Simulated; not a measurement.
# Au9Si6, a composed functional: a self-consistent calculation at fixed positions

Program: an electronic-structure code (development build), plane waves with its own PAW datasets. The system is an isolated atom, molecule or cluster in a periodic box.

## Input

Lengths are in Å, energies in eV and positions fractional. Keys for the starting density, mixing and convergence are left out.

```yaml
crystal:
  lattice:
    - [18.70677, 0.0, 0.0]
    - [0.0, 18.70677, 0.0]
    - [0.0, 0.0, 18.70677]
  atoms:
    - { symbol: Au, position: [0.5, 0.5, 0.5] }
    - { symbol: Si, position: [0.5, 0.390600224, 0.443160739] }
    - { symbol: Si, position: [0.5, 0.609399776, 0.443160739] }
    - { symbol: Au, position: [0.390600224, 0.609399776, 0.5] }
    - { symbol: Au, position: [0.609399776, 0.390600224, 0.5] }
    - { symbol: Si, position: [0.609399776, 0.5, 0.556839261] }
    - { symbol: Si, position: [0.390600224, 0.5, 0.556839261] }
    - { symbol: Au, position: [0.390600224, 0.390600224, 0.5] }
    - { symbol: Si, position: [0.281200449, 0.390600224, 0.443160739] }
    - { symbol: Au, position: [0.609399776, 0.609399776, 0.5] }
    - { symbol: Si, position: [0.609399776, 0.281200449, 0.556839261] }
    - { symbol: Au, position: [0.281200449, 0.5, 0.5] }
    - { symbol: Au, position: [0.718799551, 0.5, 0.5] }
    - { symbol: Au, position: [0.5, 0.718799551, 0.5] }
    - { symbol: Au, position: [0.5, 0.281200449, 0.5] }
kpoints:
  mp_grid: { grid: [1, 1, 1], shift: [0.0, 0.0, 0.0] }
magnetization:
  spin_polarized: true
scf:
  occupations: { method: fermi_dirac }
hamiltonian:
  pseudopotentials: { kind: paw }
  xc:
    exchange: { pbe: { weight: 1.0, kappa: 0.47, mu: 0.1651 } }
    correlation: lyp
basis:
  ecutwfc: 420
```

## Result

- Free energy: -121056.3965 eV per cell, -8070.4264 eV per atom (its zero depends on the PAW datasets)
- Energy extrapolated to zero smearing: -121056.2581 eV per cell
- Valence electrons: 195
- k-points at the start of the run: 1
- Spin: collinear, with every site's spin moment under 0.01 μB

Electrons near each atom are the smooth valence density's integral over a sphere (radii in Å: Au 1.40, Si 1.40). The spheres may overlap, only waves up to 11 Å⁻¹ are summed, and the values aren't ionic charges.

| Atom | Electrons |
|---|---|
| Au 1 | 18.39 |
| Si 2 | 3.95 |
| Si 3 | 3.91 |
| Au 4 | 17.97 |
| Au 5 | 18.17 |
| Si 6 | 3.92 |
| Si 7 | 3.95 |
| Au 8 | 18.17 |
| Si 9 | 3.24 |
| Au 10 | 17.97 |
| Si 11 | 3.24 |
| Au 12 | 17.95 |
| Au 13 | 17.79 |
| Au 14 | 17.78 |
| Au 15 | 17.95 |

Long-wave Fourier components of the smooth valence density, as its integral over the cell times exp(-iG·r), in electrons:

| h k l | d, Å | Re | Im |
|---|---|---|---|
| 0 0 1 | 18.707 | -190 | 0.01 |
| 0 1 0 | 18.707 | -139 | -6.16 |
| 1 0 0 | 18.707 | -139 | -1.33 |
| 0 1 1 | 13.228 | 136 | 5.72 |
| 0 1 -1 | 13.228 | 135 | 5.41 |
| 1 0 1 | 13.228 | 133 | 1.04 |
| 1 0 -1 | 13.228 | 138 | 1.37 |
| 1 1 0 | 13.228 | 89.6 | 5.59 |
| 1 -1 0 | 13.228 | 89.6 | -0.94 |
| 1 1 1 | 10.800 | -87.1 | -3.51 |
| 1 1 -1 | 10.800 | -87.6 | -6.59 |
| 1 -1 1 | 10.800 | -85.5 | -0.69 |
| 1 -1 -1 | 10.800 | -89.2 | 2.39 |
| 0 0 2 | 9.353 | 177 | -0.01 |

This state isn't known to be the ground state.
